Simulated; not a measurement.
# GdO6RuBa2, PBE: a self-consistent calculation at fixed positions

Program: an electronic-structure code (development build), plane waves with its own PAW datasets. The cell is a known structure type with other elements put in, at an estimated volume. It was generated, and needn't be a real material.

## Input

Lengths are in Å, energies in eV and positions fractional. Keys for the starting density, mixing and convergence are left out.

```yaml
crystal:
  lattice:
    - [0.0, 4.22143688, 4.22143688]
    - [4.22143688, 0.0, 4.22143688]
    - [4.22143688, 4.22143688, 0.0]
  atoms:
    - { symbol: Gd, position: [0.0, 0.0, 0.0] }
    - { symbol: O, position: [0.7369, 0.2631, 0.2631] }
    - { symbol: O, position: [0.2631, 0.7369, 0.2631] }
    - { symbol: O, position: [0.2631, 0.7369, 0.7369] }
    - { symbol: O, position: [0.7369, 0.2631, 0.7369] }
    - { symbol: O, position: [0.2631, 0.2631, 0.7369] }
    - { symbol: O, position: [0.7369, 0.7369, 0.2631] }
    - { symbol: Ru, position: [0.5, 0.5, 0.5] }
    - { symbol: Ba, position: [0.25, 0.25, 0.25] }
    - { symbol: Ba, position: [0.75, 0.75, 0.75] }
kpoints:
  mp_grid: { grid: [4, 4, 4], shift: [0.0, 0.0, 0.0] }
magnetization:
  spin_polarized: true
scf:
  occupations: { method: tetrahedron }
hamiltonian:
  pseudopotentials: { kind: paw }
  xc: pbe
basis:
  ecutwfc: 420
```

## Result

- Free energy: -30523.9403 eV per cell, -3052.3940 eV per atom (its zero depends on the PAW datasets)
- Valence electrons: 90
- k-points at the start of the run: 8
- Spin: collinear
- Total spin moment of the cell: about 4.0 μB

Electrons near each atom are the smooth valence density's integral over a sphere (radii in Å: Gd 1.40, O 0.95, Ru 1.40, Ba 1.40). The spheres may overlap, only waves up to 11 Å⁻¹ are summed, and the values aren't ionic charges. The spin moments are the program's own, from other spheres that don't overlap.

| Atom | Electrons | Spin moment, μB |
|---|---|---|
| Gd 1 | 16.08 | 6.70 |
| O 2 | 5.66 | -0.12 |
| O 3 | 5.66 | -0.12 |
| O 4 | 5.66 | -0.12 |
| O 5 | 5.66 | -0.12 |
| O 6 | 5.66 | -0.12 |
| O 7 | 5.66 | -0.12 |
| Ru 8 | 15.52 | -1.52 |
| Ba 9 | 7.35 | -0.01 |
| Ba 10 | 7.35 | -0.01 |

Long-wave Fourier components of the smooth valence density, as its integral over the cell times exp(-iG·r), in electrons:

| h k l | d, Å | Re | Im |
|---|---|---|---|
| 0 0 1 | 4.875 | -1.29 | 0.00 |
| 0 1 0 | 4.875 | -1.29 | 0.00 |
| 1 0 0 | 4.875 | -1.29 | 0.00 |
| 1 1 1 | 4.875 | -1.29 | 0.00 |
| 0 1 1 | 4.221 | 24.7 | 0.00 |
| 1 0 1 | 4.221 | 24.7 | 0.00 |
| 1 1 0 | 4.221 | 24.7 | 0.00 |
| 1 2 1 | 2.985 | 17.7 | 0.00 |
| 2 1 1 | 2.985 | 17.7 | 0.00 |
| 0 1 -1 | 2.985 | 17.7 | 0.00 |
| 1 0 -1 | 2.985 | 17.7 | 0.00 |
| 1 1 2 | 2.985 | 17.7 | 0.00 |
| 1 -1 0 | 2.985 | 17.7 | 0.00 |
| 0 1 2 | 2.546 | 1.61 | 0.00 |

This state isn't known to be the ground state.
